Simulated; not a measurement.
# Ho2Au2Ge2, r2SCAN: a self-consistent calculation at fixed positions

Program: an electronic-structure code (development build), plane waves with its own PAW datasets. The cell is disordered. It was generated, and needn't be a real material.

## Input

Lengths are in Å, energies in eV and positions fractional. Keys for the starting density, mixing and convergence are left out.

```yaml
crystal:
  lattice:
    - [4.331331, -0.203256, -1.288294]
    - [-0.684577, 5.57371, -1.293859]
    - [-0.435192, -1.123636, 5.567716]
  atoms:
    - { symbol: Ho, position: [0.257602, 0.506311, 0.101627] }
    - { symbol: Ho, position: [0.41078, 0.967291, 0.960153] }
    - { symbol: Au, position: [0.763003, 0.631516, 0.738596] }
    - { symbol: Au, position: [0.621136, 0.15656, 0.633121] }
    - { symbol: Ge, position: [0.92364, 0.717337, 0.415132] }
    - { symbol: Ge, position: [0.057519, 0.034789, 0.283672] }
kpoints:
  mp_grid: { grid: [5, 4, 4], shift: [0.0, 0.5, 0.0] }
magnetization:
  spin_polarized: false
scf:
  occupations: { method: fermi_dirac }
  lower_state_search: standard
hamiltonian:
  pseudopotentials: { kind: paw }
  xc: r2scan
basis:
  ecutwfc: 500
```

## Result

- Free energy: -57589.3236 eV per cell, -9598.2206 eV per atom (its zero depends on the PAW datasets)
- Energy extrapolated to zero smearing: -57588.9555 eV per cell
- Valence electrons: 108
- k-points at the start of the run: 40
- Spin: not polarised

Electrons near each atom are the smooth valence density's integral over a sphere (radii in Å: Ho 1.40, Au 1.40, Ge 1.40). The spheres may overlap, only waves up to 11 Å⁻¹ are summed, and the values aren't ionic charges.

| Atom | Electrons |
|---|---|
| Ho 1 | 19.07 |
| Ho 2 | 19.16 |
| Au 3 | 18.15 |
| Au 4 | 18.04 |
| Ge 5 | 13.31 |
| Ge 6 | 13.23 |

Long-wave Fourier components of the smooth valence density, as its integral over the cell times exp(-iG·r), in electrons:

| h k l | d, Å | Re | Im |
|---|---|---|---|
| 0 1 0 | 5.085 | 7.03 | 12.0 |
| 0 0 1 | 4.744 | 6.15 | 3.38 |
| 0 1 -1 | 4.729 | -3.97 | 2.13 |
| 1 0 0 | 4.094 | -3.17 | 1.09 |
| 1 0 -1 | 4.043 | 12.8 | -7.52 |
| 1 -1 0 | 3.712 | -4.88 | -15.1 |
| 1 1 -1 | 3.386 | -14.2 | 5.16 |
| 1 -1 -1 | 2.982 | -23.0 | 31.3 |
| 0 1 1 | 2.869 | -0.83 | 1.22 |
| 1 -1 1 | 2.868 | 3.98 | 2.31 |
| 0 2 -1 | 2.859 | 19.9 | 29.0 |
| 1 1 0 | 2.839 | -13.1 | 10.2 |
| 1 1 -2 | 2.680 | -30.5 | 17.2 |
| 0 1 -2 | 2.676 | 19.8 | -13.3 |

This state isn't known to be the ground state.
